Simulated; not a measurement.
# Bi2Ga2F2, PBE with spin-orbit coupling: a self-consistent calculation at fixed positions

Program: an electronic-structure code (development build), plane waves with its own PAW datasets. The cell is a known structure type with other elements put in, at an estimated volume. It was generated, and needn't be a real material.

## Input

Lengths are in Å, energies in eV and positions fractional. Keys for the starting density, mixing and convergence are left out.

```yaml
crystal:
  lattice:
    - [3.98289, 0.0, 0.0]
    - [0.0, 3.98289, 0.0]
    - [0.0, 0.0, 6.614063]
  atoms:
    - { symbol: Bi, position: [0.0, 0.5, 0.208] }
    - { symbol: Bi, position: [0.5, 0.0, 0.792] }
    - { symbol: Ga, position: [0.0, 0.0, 0.0] }
    - { symbol: Ga, position: [0.5, 0.5, 0.0] }
    - { symbol: F, position: [0.0, 0.5, 0.65] }
    - { symbol: F, position: [0.5, 0.0, 0.35] }
kpoints:
  mp_grid: { grid: [5, 5, 3], shift: [0.0, 0.0, 0.0] }
magnetization:
  noncollinear: true
  spin_orbit: true
scf:
  occupations: { method: fermi_dirac }
hamiltonian:
  pseudopotentials: { kind: paw_fr }
  xc: pbe
basis:
  ecutwfc: 420
```

## Result

- Free energy: -34052.3561 eV per cell, -5675.3927 eV per atom (its zero depends on the PAW datasets)
- Energy extrapolated to zero smearing: -34052.3138 eV per cell
- Valence electrons: 70
- k-points at the start of the run: 12
- Spin: spinor wavefunctions, with every site's spin moment under 0.01 μB

Electrons near each atom are the smooth valence density's integral over a sphere (radii in Å: Bi 1.40, Ga 1.40, F 0.96). The spheres may overlap, only waves up to 11 Å⁻¹ are summed, and the values aren't ionic charges.

| Atom | Electrons |
|---|---|
| Bi 1 | 13.20 |
| Bi 2 | 13.20 |
| Ga 3 | 12.76 |
| Ga 4 | 12.76 |
| F 5 | 6.61 |
| F 6 | 6.61 |

Long-wave Fourier components of the smooth valence density, as its integral over the cell times exp(-iG·r), in electrons:

| h k l | d, Å | Re | Im |
|---|---|---|---|
| 0 0 1 | 6.614 | 22.3 | 0.00 |
| 0 1 1 | 3.412 | 0.00 | 7.76 |
| 0 1 -1 | 3.412 | 0.00 | -7.76 |
| 1 0 1 | 3.412 | 0.00 | -7.76 |
| 1 0 -1 | 3.412 | 0.00 | 7.76 |
| 0 0 2 | 3.307 | 0.64 | 0.00 |
| 1 1 0 | 2.816 | -7.86 | 0.00 |
| 1 -1 0 | 2.816 | -7.86 | 0.00 |
| 1 1 1 | 2.591 | 19.1 | 0.00 |
| 1 1 -1 | 2.591 | 19.1 | 0.00 |
| 1 -1 1 | 2.591 | 19.1 | 0.00 |
| 1 -1 -1 | 2.591 | 19.1 | 0.00 |
| 0 1 2 | 2.544 | 0.00 | 16.1 |
| 0 1 -2 | 2.544 | 0.00 | -16.1 |

This state isn't known to be the ground state.
